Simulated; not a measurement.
# Ge3Hg3Li3, PBE: a self-consistent calculation at fixed positions

Program: an electronic-structure code (development build), plane waves with its own PAW datasets. The cell is a known structure type with other elements put in, then strained and with its atoms displaced. It was generated, and needn't be a real material.

## Input

Lengths are in Å, energies in eV and positions fractional. Keys for the starting density, mixing and convergence are left out.

```yaml
crystal:
  lattice:
    - [2.359402, 4.125074, 0.00987]
    - [-2.26268, 4.069231, -0.091368]
    - [0.221654, -0.103019, 10.456353]
  atoms:
    - { symbol: Ge, position: [0.007467, 0.000967, 0.005307] }
    - { symbol: Hg, position: [0.024957, 0.987301, 0.295444] }
    - { symbol: Hg, position: [0.012911, 0.996441, 0.704676] }
    - { symbol: Li, position: [0.318512, 0.342064, 0.494059] }
    - { symbol: Hg, position: [0.648561, 0.663289, 0.001047] }
    - { symbol: Li, position: [0.332133, 0.342786, 0.167963] }
    - { symbol: Li, position: [0.337764, 0.318928, 0.846102] }
    - { symbol: Ge, position: [0.70047, 0.637476, 0.364631] }
    - { symbol: Ge, position: [0.663317, 0.669749, 0.62964] }
kpoints:
  mp_grid: { grid: [5, 5, 2], shift: [0.0, 0.5, 0.0] }
magnetization:
  spin_polarized: false
scf:
  occupations: { method: fermi_dirac }
  lower_state_search: "off"
hamiltonian:
  pseudopotentials: { kind: paw }
  xc: pbe
basis:
  ecutwfc: 420
```

## Result

- Free energy: -54940.7159 eV per cell, -6104.5240 eV per atom (its zero depends on the PAW datasets)
- Energy extrapolated to zero smearing: -54940.6786 eV per cell
- Valence electrons: 111
- k-points at the start of the run: 26
- Spin: not polarised

Electrons near each atom are the smooth valence density's integral over a sphere (radii in Å: Ge 1.40, Hg 1.40, Li 1.40). The spheres may overlap, only waves up to 11 Å⁻¹ are summed, and the values aren't ionic charges.

| Atom | Electrons |
|---|---|
| Ge 1 | 12.81 |
| Hg 2 | 18.60 |
| Hg 3 | 18.56 |
| Li 4 | 2.44 |
| Hg 5 | 18.64 |
| Li 6 | 2.47 |
| Li 7 | 2.43 |
| Ge 8 | 12.74 |
| Ge 9 | 12.70 |

Long-wave Fourier components of the smooth valence density, as its integral over the cell times exp(-iG·r), in electrons:

| h k l | d, Å | Re | Im |
|---|---|---|---|
| 0 0 1 | 10.447 | 3.86 | -1.13 |
| 0 0 2 | 5.224 | -1.46 | -0.73 |
| 1 1 0 | 4.096 | 21.2 | -30.7 |
| 1 0 0 | 4.066 | 20.2 | 22.8 |
| 0 1 0 | 3.981 | 17.7 | 27.1 |
| 1 1 -1 | 3.840 | 4.71 | -0.90 |
| 1 0 1 | 3.825 | -0.50 | -2.66 |
| 1 1 1 | 3.787 | 4.28 | -0.95 |
| 0 1 -1 | 3.780 | 3.15 | -1.62 |
| 1 0 -1 | 3.753 | -0.10 | 0.80 |
| 0 1 1 | 3.663 | 3.50 | 1.39 |
| 0 0 3 | 3.482 | 56.3 | -0.14 |
| 1 1 -2 | 3.256 | -16.1 | -8.40 |
| 1 0 2 | 3.253 | -19.3 | 12.2 |

This state isn't known to be the ground state.
